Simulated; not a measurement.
# Mg2Pd2, PBE: a self-consistent calculation at fixed positions

Program: an electronic-structure code (development build), plane waves with its own PAW datasets. The cell is a crystal's, with a point defect. It was generated, and needn't be a real material.

## Input

Lengths are in Å, energies in eV and positions fractional. Keys for the starting density, mixing and convergence are left out.

```yaml
crystal:
  lattice:
    - [3.298148, 0.043037, -3.267879]
    - [0.022722, 3.209822, -0.020315]
    - [3.038543, 0.002407, 3.008275]
  atoms:
    - { symbol: Mg, position: [0.968881, 0.964074, 0.032914] }
    - { symbol: Pd, position: [0.534087, 0.911877, 0.529493] }
    - { symbol: Mg, position: [0.039655, 0.484991, 0.517677] }
    - { symbol: Pd, position: [0.486302, 0.576395, 0.025518] }
kpoints:
  mp_grid: { grid: [4, 6, 4], shift: [0.0, 0.0, 0.5] }
magnetization:
  spin_polarized: false
scf:
  occupations: { method: fermi_dirac }
  lower_state_search: "off"
hamiltonian:
  pseudopotentials: { kind: paw }
  xc: pbe
basis:
  ecutwfc: 420
```

## Result

- Free energy: -17793.7563 eV per cell, -4448.4391 eV per atom (its zero depends on the PAW datasets)
- Energy extrapolated to zero smearing: -17793.7287 eV per cell
- Valence electrons: 56
- k-points at the start of the run: 48
- Spin: not polarised

Electrons near each atom are the smooth valence density's integral over a sphere (radii in Å: Mg 1.40, Pd 1.40). The spheres may overlap, only waves up to 11 Å⁻¹ are summed, and the values aren't ionic charges.

| Atom | Electrons |
|---|---|
| Mg 1 | 9.21 |
| Pd 2 | 17.48 |
| Mg 3 | 9.18 |
| Pd 4 | 17.49 |

Long-wave Fourier components of the smooth valence density, as its integral over the cell times exp(-iG·r), in electrons:

| h k l | d, Å | Re | Im |
|---|---|---|---|
| 1 0 0 | 4.642 | -13.1 | 1.45 |
| 0 0 1 | 4.276 | -0.06 | -0.43 |
| 0 1 0 | 3.209 | -0.60 | 13.1 |
| 1 0 1 | 3.160 | -0.46 | -1.36 |
| 1 0 -1 | 3.130 | -0.15 | 0.53 |
| 1 1 0 | 2.663 | -0.72 | -3.70 |
| 1 -1 0 | 2.617 | 1.67 | 14.7 |
| 0 1 1 | 2.568 | -4.37 | 2.42 |
| 0 1 -1 | 2.566 | -4.64 | 0.48 |
| 2 0 0 | 2.321 | 28.2 | -2.79 |
| 1 1 1 | 2.267 | 28.1 | -3.58 |
| 1 1 -1 | 2.254 | 27.1 | 5.68 |
| 1 -1 1 | 2.237 | 24.3 | -7.75 |
| 1 -1 -1 | 2.228 | 25.5 | 0.64 |

This state isn't known to be the ground state.
